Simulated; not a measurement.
# LaBi2P4I, HSE06: a self-consistent calculation at fixed positions

Program: an electronic-structure code (development build), plane waves with its own PAW datasets. The cell is a known structure type with other elements put in, then strained and with its atoms displaced. It was generated, and needn't be a real material.

## Input

Lengths are in Å, energies in eV and positions fractional. Keys for the starting density, mixing and convergence are left out.

```yaml
crystal:
  lattice:
    - [4.368497, 0.006276, 0.006377]
    - [0.006276, 4.379446, 0.001762]
    - [0.015389, 0.004252, 10.566428]
  atoms:
    - { symbol: La, position: [0.967262, 0.014508, 0.001268] }
    - { symbol: Bi, position: [0.488018, 0.455013, 0.720268] }
    - { symbol: Bi, position: [0.444221, 0.460974, 0.258365] }
    - { symbol: P, position: [0.45535, 0.982209, 0.835776] }
    - { symbol: P, position: [0.01294, 0.402121, 0.82042] }
    - { symbol: P, position: [0.518492, 0.024238, 0.158408] }
    - { symbol: P, position: [0.99778, 0.520107, 0.150198] }
    - { symbol: I, position: [0.005597, 0.95102, 0.51664] }
kpoints:
  mp_grid: { grid: [3, 3, 1], shift: [0, 0, 0] }
magnetization:
  spin_polarized: false
scf:
  occupations: { method: fermi_dirac }
hamiltonian:
  pseudopotentials: { kind: paw }
  xc: hse06
basis:
  ecutwfc: 420
```

## Result

The hybrid ran on the mesh above. Its free energy and density were then corrected to a 4×4×2 mesh, by adding the change that a PBE run showed between the two meshes.

- Free energy: -41591.5736 eV per cell, -5198.9467 eV per atom (its zero depends on the PAW datasets)
- Valence electrons: 78
- k-points at the start of the run: 5
- Spin: not polarised

Electrons near each atom are the smooth valence density's integral over a sphere (radii in Å: La 1.40, Bi 1.40, P 1.39, I 1.40). The spheres may overlap, only waves up to 11 Å⁻¹ are summed, and the values aren't ionic charges.

| Atom | Electrons |
|---|---|
| La 1 | 8.58 |
| Bi 2 | 13.06 |
| Bi 3 | 13.21 |
| P 4 | 4.71 |
| P 5 | 4.80 |
| P 6 | 4.95 |
| P 7 | 4.87 |
| I 8 | 15.07 |

Long-wave Fourier components of the smooth valence density, as its integral over the cell times exp(-iG·r), in electrons:

| h k l | d, Å | Re | Im |
|---|---|---|---|
| 0 0 1 | 10.566 | -0.01 | 1.89 |
| 0 0 2 | 5.283 | -7.66 | -6.93 |
| 0 1 0 | 4.379 | -0.89 | -3.73 |
| 1 0 0 | 4.369 | -0.88 | -4.28 |
| 0 1 1 | 4.047 | -2.05 | -2.59 |
| 0 1 -1 | 4.045 | -4.26 | -6.06 |
| 1 0 1 | 4.041 | -5.62 | 2.80 |
| 1 0 -1 | 4.033 | -2.74 | 0.53 |
| 0 0 3 | 3.522 | -8.90 | 3.13 |
| 0 1 2 | 3.373 | 32.2 | 8.54 |
| 1 0 2 | 3.372 | 32.8 | 4.16 |
| 0 1 -2 | 3.370 | 30.7 | 7.45 |
| 1 0 -2 | 3.362 | 30.8 | 4.82 |
| 1 1 0 | 3.097 | 21.3 | 9.75 |

This state isn't known to be the ground state.
